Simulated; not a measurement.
# Zr2Si2O8, PBE: a self-consistent calculation at fixed positions

Program: an electronic-structure code (development build), plane waves with its own PAW datasets. The cell is disordered. It was generated, and needn't be a real material.

## Input

Lengths are in Å, energies in eV and positions fractional. Keys for the starting density, mixing and convergence are left out.

```yaml
crystal:
  lattice:
    - [5.038205, 1.050842, 0.857491]
    - [-0.25452, 5.840472, -0.438233]
    - [-0.904204, -1.133234, 4.465247]
  atoms:
    - { symbol: Zr, position: [0.716397, 0.162512, 0.627223] }
    - { symbol: Zr, position: [0.569446, 0.564951, 0.273685] }
    - { symbol: Si, position: [0.242452, 0.412319, 0.778981] }
    - { symbol: Si, position: [0.037538, 0.746796, 0.639608] }
    - { symbol: O, position: [0.687881, 0.843811, 0.969789] }
    - { symbol: O, position: [0.998144, 0.375018, 0.412177] }
    - { symbol: O, position: [0.427536, 0.890113, 0.726792] }
    - { symbol: O, position: [0.870353, 0.087502, 0.115062] }
    - { symbol: O, position: [0.088597, 0.548611, 0.196888] }
    - { symbol: O, position: [0.176665, 0.904382, 0.073283] }
    - { symbol: O, position: [0.158953, 0.10053, 0.847216] }
    - { symbol: O, position: [0.873002, 0.560713, 0.886083] }
kpoints:
  mp_grid: { grid: [4, 3, 4], shift: [0.0, 0.5, 0.5] }
magnetization:
  spin_polarized: false
scf:
  occupations: { method: fermi_dirac }
  lower_state_search: "off"
hamiltonian:
  pseudopotentials: { kind: paw }
  xc: pbe
basis:
  ecutwfc: 420
```

## Result

- Free energy: -14155.9123 eV per cell, -1179.6594 eV per atom (its zero depends on the PAW datasets)
- Energy extrapolated to zero smearing: -14155.8077 eV per cell
- Valence electrons: 80
- k-points at the start of the run: 24
- Spin: not polarised

Electrons near each atom are the smooth valence density's integral over a sphere (radii in Å: Zr 1.40, Si 1.40, O 0.95). The spheres may overlap, only waves up to 11 Å⁻¹ are summed, and the values aren't ionic charges.

| Atom | Electrons |
|---|---|
| Zr 1 | 9.87 |
| Zr 2 | 9.79 |
| Si 3 | 3.81 |
| Si 4 | 3.69 |
| O 5 | 5.43 |
| O 6 | 5.59 |
| O 7 | 5.49 |
| O 8 | 5.44 |
| O 9 | 5.58 |
| O 10 | 5.45 |
| O 11 | 5.55 |
| O 12 | 5.63 |

Long-wave Fourier components of the smooth valence density, as the integral over the cell of the density times exp(-iG·r), in electrons:

| h k l | d, Å | Re | Im |
|---|---|---|---|
| 0 1 0 | 5.540 | 0.60 | 1.77 |
| 1 0 0 | 5.158 | 8.29 | 7.68 |
| 0 0 1 | 4.471 | 8.94 | 1.95 |
| 0 1 -1 | 4.127 | 3.60 | -4.45 |
| 1 1 0 | 4.045 | 0.78 | -8.48 |
| 1 -1 0 | 3.553 | -6.22 | 5.27 |
| 1 1 -1 | 3.447 | -2.99 | 4.54 |
| 1 0 -1 | 3.440 | 5.32 | 1.08 |
| 1 0 1 | 3.320 | 5.03 | -5.98 |
| 0 1 1 | 3.064 | 9.21 | 21.0 |
| 1 -1 1 | 3.036 | 12.6 | -9.76 |
| 0 2 0 | 2.770 | 10.8 | -4.81 |
| 0 2 -1 | 2.746 | 8.14 | 6.06 |
| 1 1 1 | 2.690 | -0.65 | -8.00 |

This state isn't known to be the ground state.
